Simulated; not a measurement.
# Ca2Os2O6, a composed functional: a self-consistent calculation at fixed positions

Program: an electronic-structure code (development build), plane waves with its own PAW datasets. The cell is a known structure type with other elements put in, then strained and with its atoms displaced. It was generated, and needn't be a real material.

## Input

Lengths are in Å, energies in eV and positions fractional. Keys for the starting density, mixing and convergence are left out.

```yaml
crystal:
  lattice:
    - [3.219731, 0.008578, 0.002044]
    - [1.596349, -5.066281, -0.022025]
    - [-0.004756, -0.034041, -7.540352]
  atoms:
    - { symbol: Ca, position: [0.252616, 0.498453, 0.751497] }
    - { symbol: Ca, position: [0.740134, 0.503248, 0.248273] }
    - { symbol: Os, position: [0.003485, 0.998416, 0.004346] }
    - { symbol: Os, position: [0.990833, 0.007319, 0.502688] }
    - { symbol: O, position: [0.93298, 0.145527, 0.749634] }
    - { symbol: O, position: [0.07677, 0.843227, 0.253546] }
    - { symbol: O, position: [0.619371, 0.749349, 0.950252] }
    - { symbol: O, position: [0.365733, 0.250952, 0.446599] }
    - { symbol: O, position: [0.369884, 0.254151, 0.046976] }
    - { symbol: O, position: [0.628786, 0.74806, 0.5492] }
kpoints:
  mp_grid: { grid: [4, 2, 2], shift: [0, 0, 0] }
magnetization:
  spin_polarized: false
scf:
  occupations: { method: cold, width: 0.1341 }
hamiltonian:
  pseudopotentials: { kind: paw }
  xc:
    exchange: pbe
    correlation: pbe
    exx: [{ coeff: 0.342, omega: 1.177 }, { coeff: 0.034 }]
basis:
  ecutwfc: 420
```

## Result

The hybrid ran on the mesh above. Its free energy and density were then corrected to a 6×4×3 mesh, by adding the change that a PBE run showed between the two meshes.

- Free energy: -29809.6340 eV per cell, -2980.9634 eV per atom (its zero depends on the PAW datasets)
- Valence electrons: 88
- k-points at the start of the run: 12
- Spin: not polarised

Electrons near each atom are the smooth valence density's integral over a sphere (radii in Å: Ca 1.40, Os 1.40, O 0.95). The spheres may overlap, only waves up to 11 Å⁻¹ are summed, and the values aren't ionic charges.

| Atom | Electrons |
|---|---|
| Ca 1 | 8.48 |
| Ca 2 | 8.51 |
| Os 3 | 14.97 |
| Os 4 | 15.00 |
| O 5 | 5.73 |
| O 6 | 5.72 |
| O 7 | 5.68 |
| O 8 | 5.69 |
| O 9 | 5.68 |
| O 10 | 5.67 |

Long-wave Fourier components of the smooth valence density, as the integral over the cell of the density times exp(-iG·r), in electrons:

| h k l | d, Å | Re | Im |
|---|---|---|---|
| 0 0 1 | 7.540 | 0.10 | -0.21 |
| 0 1 0 | 5.070 | 15.9 | -0.13 |
| 0 1 1 | 4.225 | 1.92 | 0.69 |
| 0 1 -1 | 4.190 | -2.43 | 0.26 |
| 0 0 2 | 3.770 | 14.6 | -0.42 |
| 1 0 0 | 3.074 | 13.4 | -0.24 |
| 1 1 0 | 3.064 | 13.5 | -0.26 |
| 0 1 2 | 3.039 | 24.0 | -1.14 |
| 0 1 -2 | 3.012 | 23.6 | 0.10 |
| 1 0 -1 | 2.850 | -3.50 | -0.98 |
| 1 0 1 | 2.842 | 2.75 | -0.60 |
| 1 1 1 | 2.840 | -2.73 | -0.35 |
| 1 1 -1 | 2.837 | 3.03 | -0.04 |
| 0 2 0 | 2.535 | 5.80 | -0.69 |

This state isn't known to be the ground state.
